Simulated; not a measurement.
# Al4S4Br4, PBEsol with spin-orbit coupling: a self-consistent calculation at fixed positions

Program: an electronic-structure code (development build), plane waves with its own PAW datasets. The cell is a known structure type with other elements put in, at an estimated volume. It was generated, and needn't be a real material.

## Input

Lengths are in Å, energies in eV and positions fractional. Keys for the starting density, mixing and convergence are left out.

```yaml
crystal:
  lattice:
    - [7.387361, 0.0, 0.0]
    - [0.0, 8.934838, 0.0]
    - [0.0, 0.0, 3.693681]
  atoms:
    - { symbol: Al, position: [0.138, 0.135, 0.25] }
    - { symbol: Al, position: [0.862, 0.865, 0.75] }
    - { symbol: Al, position: [0.638, 0.365, 0.25] }
    - { symbol: Al, position: [0.362, 0.635, 0.75] }
    - { symbol: S, position: [0.8, 0.04, 0.25] }
    - { symbol: S, position: [0.2, 0.96, 0.75] }
    - { symbol: S, position: [0.3, 0.46, 0.25] }
    - { symbol: S, position: [0.7, 0.54, 0.75] }
    - { symbol: Br, position: [0.48, 0.82, 0.25] }
    - { symbol: Br, position: [0.52, 0.18, 0.75] }
    - { symbol: Br, position: [0.98, 0.68, 0.25] }
    - { symbol: Br, position: [0.02, 0.32, 0.75] }
kpoints:
  mp_grid: { grid: [3, 2, 5], shift: [0.0, 0.5, 0.0] }
magnetization:
  noncollinear: true
  spin_orbit: true
scf:
  occupations: { method: fermi_dirac }
hamiltonian:
  pseudopotentials: { kind: paw_fr }
  xc: pbesol
basis:
  ecutwfc: 420
```

## Result

- Free energy: -16591.9768 eV per cell, -1382.6647 eV per atom (its zero depends on the PAW datasets)
- Energy extrapolated to zero smearing: -16591.9630 eV per cell
- Valence electrons: 64
- k-points at the start of the run: 6
- Spin: spinor wavefunctions, with every site's spin moment under 0.01 μB

Electrons near each atom are the smooth valence density's integral over a sphere (radii in Å: Al 1.40, S 1.32, Br 1.40). The spheres may overlap, only waves up to 11 Å⁻¹ are summed, and the values aren't ionic charges.

| Atom | Electrons |
|---|---|
| Al 1 | 1.86 |
| Al 2 | 1.86 |
| Al 3 | 1.86 |
| Al 4 | 1.86 |
| S 5 | 5.30 |
| S 6 | 5.30 |
| S 7 | 5.30 |
| S 8 | 5.30 |
| Br 9 | 6.09 |
| Br 10 | 6.09 |
| Br 11 | 6.09 |
| Br 12 | 6.09 |

Long-wave Fourier components of the smooth valence density, as its integral over the cell times exp(-iG·r), in electrons:

| h k l | d, Å | Re | Im |
|---|---|---|---|
| 1 1 0 | 5.693 | -0.27 | 0.00 |
| 1 -1 0 | 5.693 | -0.27 | 0.00 |
| 0 2 0 | 4.467 | 2.37 | 0.00 |
| 1 2 0 | 3.823 | 5.57 | 0.00 |
| 1 -2 0 | 3.823 | -5.57 | 0.00 |
| 2 0 0 | 3.694 | 3.42 | 0.00 |
| 0 1 1 | 3.413 | 7.86 | 0.00 |
| 0 1 -1 | 3.413 | -7.86 | 0.00 |
| 2 1 0 | 3.413 | -3.32 | 0.00 |
| 2 -1 0 | 3.413 | 3.32 | 0.00 |
| 1 1 1 | 3.099 | 8.76 | 0.00 |
| 1 1 -1 | 3.099 | -8.76 | 0.00 |
| 1 -1 1 | 3.099 | 8.76 | 0.00 |
| 1 -1 -1 | 3.099 | -8.76 | 0.00 |

This state isn't known to be the ground state.
